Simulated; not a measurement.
# YB2Ru3, a composed functional: a self-consistent calculation at fixed positions

Program: an electronic-structure code (development build), plane waves with its own PAW datasets. The cell is a known structure type with other elements put in, then strained and with its atoms displaced. It was generated, and needn't be a real material.

## Input

Lengths are in Å, energies in eV and positions fractional. Keys for the starting density, mixing and convergence are left out.

```yaml
crystal:
  lattice:
    - [2.751734, 5.048028, -0.085229]
    - [-2.75277, 5.048626, -0.084452]
    - [-0.000428, -0.05394, 2.913728]
  atoms:
    - { symbol: "Y", position: [0.97322, 0.013293, 0.013372] }
    - { symbol: B, position: [0.292618, 0.332658, 0.96686] }
    - { symbol: B, position: [0.72427, 0.632608, 0.94465] }
    - { symbol: Ru, position: [0.519009, 0.526796, 0.522778] }
    - { symbol: Ru, position: [0.521923, 0.992754, 0.53902] }
    - { symbol: Ru, position: [0.977828, 0.461356, 0.507502] }
kpoints:
  mp_grid: { grid: [4, 4, 6], shift: [0.5, 0.5, 0.0] }
magnetization:
  spin_polarized: false
scf:
  occupations: { method: fermi_dirac }
  lower_state_search: "off"
hamiltonian:
  pseudopotentials: { kind: paw }
  xc: { exchange: r2scan, correlation: pbe }
basis:
  ecutwfc: 500
```

## Result

- Free energy: -21842.7010 eV per cell, -3640.4502 eV per atom (its zero depends on the PAW datasets)
- Energy extrapolated to zero smearing: -21842.6356 eV per cell
- Valence electrons: 65
- k-points at the start of the run: 48
- Spin: not polarised

Electrons near each atom are the smooth valence density's integral over a sphere (radii in Å: Y 1.40, B 1.15, Ru 1.40). The spheres may overlap, only waves up to 11 Å⁻¹ are summed, and the values aren't ionic charges.

| Atom | Electrons |
|---|---|
| Y 1 | 8.99 |
| B 2 | 3.03 |
| B 3 | 3.91 |
| Ru 4 | 15.45 |
| Ru 5 | 15.46 |
| Ru 6 | 16.11 |

Long-wave Fourier components of the smooth valence density, as the integral over the cell of the density times exp(-iG·r), in electrons:

| h k l | d, Å | Re | Im |
|---|---|---|---|
| 1 1 0 | 5.046 | -7.74 | -7.00 |
| 0 1 0 | 4.833 | -7.19 | -1.31 |
| 1 0 0 | 4.832 | -6.14 | 6.61 |
| 0 0 1 | 2.912 | -20.2 | 4.51 |
| 1 2 0 | 2.871 | -2.69 | 10.4 |
| 2 1 0 | 2.870 | -0.63 | -1.78 |
| 1 -1 0 | 2.752 | -2.17 | 3.74 |
| 1 1 -1 | 2.562 | 10.2 | 6.98 |
| 2 2 0 | 2.523 | 24.3 | 0.31 |
| 1 0 -1 | 2.514 | 11.9 | 0.72 |
| 0 1 -1 | 2.513 | 11.2 | 0.10 |
| 1 1 1 | 2.485 | 10.7 | 2.80 |
| 0 1 1 | 2.476 | 10.4 | -0.49 |
| 1 0 1 | 2.476 | 10.5 | -5.49 |

This state isn't known to be the ground state.
